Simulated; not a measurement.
# Co6W2, r2SCAN: a self-consistent calculation at fixed positions

Program: an electronic-structure code (development build), plane waves with its own PAW datasets. The cell is strained, with displaced atoms. It was generated, and needn't be a real material.

## Input

Lengths are in Å, energies in eV and positions fractional. Keys for the starting density, mixing and convergence are left out.

```yaml
crystal:
  lattice:
    - [2.68411, 4.285777, 0.052255]
    - [-2.638248, 4.259299, 0.065505]
    - [-0.010662, 0.054709, 4.132911]
  atoms:
    - { symbol: Co, position: [0.846144, 0.815664, 0.249888] }
    - { symbol: Co, position: [0.183245, 0.663969, 0.744405] }
    - { symbol: Co, position: [0.338708, 0.855565, 0.212905] }
    - { symbol: Co, position: [0.161413, 0.14388, 0.774549] }
    - { symbol: Co, position: [0.861496, 0.365796, 0.256774] }
    - { symbol: Co, position: [0.680984, 0.142152, 0.797456] }
    - { symbol: W, position: [0.296589, 0.377971, 0.239756] }
    - { symbol: W, position: [0.641615, 0.679664, 0.758193] }
kpoints:
  mp_grid: { grid: [4, 4, 4], shift: [0.0, 0.5, 0.5] }
magnetization:
  spin_polarized: false
scf:
  occupations: { method: fermi_dirac }
  lower_state_search: "off"
hamiltonian:
  pseudopotentials: { kind: paw }
  xc: r2scan
basis:
  ecutwfc: 500
```

## Result

- Free energy: -51580.7332 eV per cell, -6447.5917 eV per atom (its zero depends on the PAW datasets)
- Energy extrapolated to zero smearing: -51580.5902 eV per cell
- Valence electrons: 130
- k-points at the start of the run: 32
- Spin: not polarised

Electrons near each atom are the smooth valence density's integral over a sphere (radii in Å: Co 1.39, W 1.40). The spheres may overlap, only waves up to 11 Å⁻¹ are summed, and the values aren't ionic charges.

| Atom | Electrons |
|---|---|
| Co 1 | 17.36 |
| Co 2 | 17.44 |
| Co 3 | 17.46 |
| Co 4 | 17.28 |
| Co 5 | 17.43 |
| Co 6 | 17.12 |
| W 7 | 12.83 |
| W 8 | 12.83 |

Long-wave Fourier components of the smooth valence density, as its integral over the cell times exp(-iG·r), in electrons:

| h k l | d, Å | Re | Im |
|---|---|---|---|
| 1 0 0 | 4.538 | 8.24 | -3.60 |
| 0 1 0 | 4.496 | 4.15 | 5.87 |
| 1 1 0 | 4.271 | 0.34 | -4.54 |
| 0 0 1 | 4.132 | 9.81 | -0.41 |
| 0 1 1 | 3.071 | 14.0 | 4.75 |
| 1 0 1 | 3.070 | 5.01 | -5.78 |
| 1 0 -1 | 3.040 | -11.1 | 3.86 |
| 0 1 -1 | 3.014 | -3.16 | -8.85 |
| 1 1 1 | 3.011 | -8.40 | 8.24 |
| 1 1 -1 | 2.930 | 11.0 | -10.1 |
| 1 -1 0 | 2.661 | -11.8 | 3.82 |
| 2 1 0 | 2.522 | -12.8 | -4.98 |
| 1 2 0 | 2.500 | -9.73 | -1.03 |
| 2 0 0 | 2.269 | -33.9 | 2.31 |

This state isn't known to be the ground state.
